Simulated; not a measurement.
# SmNi2Sn2, r2SCAN: a self-consistent calculation at fixed positions

Program: an electronic-structure code (development build), plane waves with its own PAW datasets. The cell is strained, with displaced atoms. It was generated, and needn't be a real material.

## Input

Lengths are in Å, energies in eV and positions fractional. Keys for the starting density, mixing and convergence are left out.

```yaml
crystal:
  lattice:
    - [-0.011515, 4.391479, 0.016929]
    - [4.388949, -0.011515, 0.012761]
    - [2.174056, 2.170532, -5.02474]
  atoms:
    - { symbol: Sm, position: [0.012765, 0.997273, 0.013706] }
    - { symbol: Ni, position: [0.746757, 0.244153, 0.505234] }
    - { symbol: Ni, position: [0.238129, 0.744011, 0.508111] }
    - { symbol: Sn, position: [0.380979, 0.376792, 0.244923] }
    - { symbol: Sn, position: [0.626989, 0.623983, 0.75131] }
kpoints:
  mp_grid: { grid: [5, 5, 4], shift: [0.0, 0.0, 0.0] }
magnetization:
  spin_polarized: false
scf:
  occupations: { method: fermi_dirac }
  lower_state_search: standard
hamiltonian:
  pseudopotentials: { kind: paw }
  xc: r2scan
basis:
  ecutwfc: 500
```

## Result

- Free energy: -32022.7160 eV per cell, -6404.5432 eV per atom (its zero depends on the PAW datasets)
- Energy extrapolated to zero smearing: -32022.6021 eV per cell
- Valence electrons: 80
- k-points at the start of the run: 51
- Spin: not polarised

Electrons near each atom are the smooth valence density's integral over a sphere (radii in Å: Sm 1.40, Ni 1.38, Sn 1.40). The spheres may overlap, only waves up to 11 Å⁻¹ are summed, and the values aren't ionic charges.

| Atom | Electrons |
|---|---|
| Sm 1 | 13.65 |
| Ni 2 | 17.73 |
| Ni 3 | 17.74 |
| Sn 4 | 12.64 |
| Sn 5 | 12.66 |

Long-wave Fourier components of the smooth valence density, as its integral over the cell times exp(-iG·r), in electrons:

| h k l | d, Å | Re | Im |
|---|---|---|---|
| 0 0 1 | 5.039 | -19.6 | 0.29 |
| 1 0 0 | 4.037 | -2.72 | -0.49 |
| 0 1 0 | 4.032 | -3.49 | 0.22 |
| 0 1 1 | 4.015 | -3.79 | -0.89 |
| 1 0 1 | 4.014 | -4.16 | -1.64 |
| 1 -1 0 | 3.112 | -2.08 | -1.55 |
| 1 1 1 | 3.096 | -2.17 | -2.79 |
| 1 0 -1 | 2.678 | 16.8 | -0.41 |
| 0 1 -1 | 2.675 | 17.9 | 0.67 |
| 0 1 2 | 2.660 | 18.0 | -0.99 |
| 1 0 2 | 2.658 | 17.6 | -1.93 |
| 1 -1 -1 | 2.650 | 33.5 | 1.24 |
| 1 1 0 | 2.649 | 33.4 | 1.69 |
| 1 -1 1 | 2.647 | 33.2 | -2.18 |

This state isn't known to be the ground state.
